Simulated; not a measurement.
# O2S6Na6P2, r2SCAN: a self-consistent calculation at fixed positions

Program: an electronic-structure code (development build), plane waves with its own PAW datasets. The cell matches entry 1533013 of the Crystallography Open Database, at 1.015 times its volume per atom.

## Input

Lengths are in Å, energies in eV and positions fractional. Keys for the starting density, mixing and convergence are left out.

```yaml
crystal:
  lattice:
    - [4.778245, 5.801067, 0.0]
    - [4.778245, -5.801067, 0.0]
    - [0.0, 0.0, -5.960987]
  atoms:
    - { symbol: O, position: [0.803, 0.197, 0.3886] }
    - { symbol: O, position: [0.197, 0.803, 0.8886] }
    - { symbol: S, position: [0.6191, 0.3809, 0.7279] }
    - { symbol: S, position: [0.3809, 0.6191, 0.2279] }
    - { symbol: Na, position: [0.315, 0.0834, 0.7505] }
    - { symbol: Na, position: [0.685, 0.9166, 0.2505] }
    - { symbol: Na, position: [0.9166, 0.685, 0.7505] }
    - { symbol: Na, position: [0.0834, 0.315, 0.2505] }
    - { symbol: S, position: [0.6894, 0.9548, 0.7747] }
    - { symbol: S, position: [0.3106, 0.0452, 0.2747] }
    - { symbol: S, position: [0.0452, 0.3106, 0.7747] }
    - { symbol: S, position: [0.9548, 0.6894, 0.2747] }
    - { symbol: P, position: [0.794, 0.206, 0.645] }
    - { symbol: P, position: [0.206, 0.794, 0.145] }
    - { symbol: Na, position: [0.3684, 0.6316, 0.7062] }
    - { symbol: Na, position: [0.6316, 0.3684, 0.2062] }
kpoints:
  mp_grid: { grid: [3, 3, 3], shift: [0.5, 0.5, 0.0] }
magnetization:
  spin_polarized: false
scf:
  occupations: { method: fermi_dirac }
  lower_state_search: "off"
hamiltonian:
  pseudopotentials: { kind: paw }
  xc: r2scan
basis:
  ecutwfc: 500
```

## Result

- Free energy: -17039.3563 eV per cell, -1064.9598 eV per atom (its zero depends on the PAW datasets)
- Energy extrapolated to zero smearing: -17039.3563 eV per cell
- Valence electrons: 112
- k-points at the start of the run: 8
- Spin: not polarised

Electrons near each atom are the smooth valence density's integral over a sphere (radii in Å: O 0.95, S 1.32, Na 1.40, P 1.39). The spheres may overlap, only waves up to 11 Å⁻¹ are summed, and the values aren't ionic charges.

| Atom | Electrons |
|---|---|
| O 1 | 5.92 |
| O 2 | 5.92 |
| S 3 | 5.48 |
| S 4 | 5.48 |
| Na 5 | 8.29 |
| Na 6 | 8.29 |
| Na 7 | 8.29 |
| Na 8 | 8.29 |
| S 9 | 5.48 |
| S 10 | 5.48 |
| S 11 | 5.48 |
| S 12 | 5.48 |
| P 13 | 6.58 |
| P 14 | 6.58 |
| Na 15 | 8.26 |
| Na 16 | 8.26 |

Long-wave Fourier components of the smooth valence density, as the integral over the cell of the density times exp(-iG·r), in electrons:

| h k l | d, Å | Re | Im |
|---|---|---|---|
| 0 1 0 | 7.376 | 1.09 | 0.00 |
| 1 0 0 | 7.376 | 1.09 | 0.00 |
| 1 -1 0 | 5.801 | -13.9 | 0.00 |
| 1 1 0 | 4.778 | 5.60 | 0.00 |
| 0 1 1 | 4.636 | -7.75 | 8.27 |
| 0 1 -1 | 4.636 | 7.75 | 8.27 |
| 1 0 1 | 4.636 | 7.75 | -8.27 |
| 1 0 -1 | 4.636 | -7.75 | -8.27 |
| 1 -1 1 | 4.157 | 9.57 | -7.27 |
| 1 -1 -1 | 4.157 | -9.57 | -7.27 |
| 0 2 0 | 3.688 | -14.1 | 0.00 |
| 2 0 0 | 3.688 | -14.1 | 0.00 |
| 1 -2 0 | 3.585 | -5.89 | 0.00 |
| 2 -1 0 | 3.585 | -5.89 | 0.00 |

This state isn't known to be the ground state.
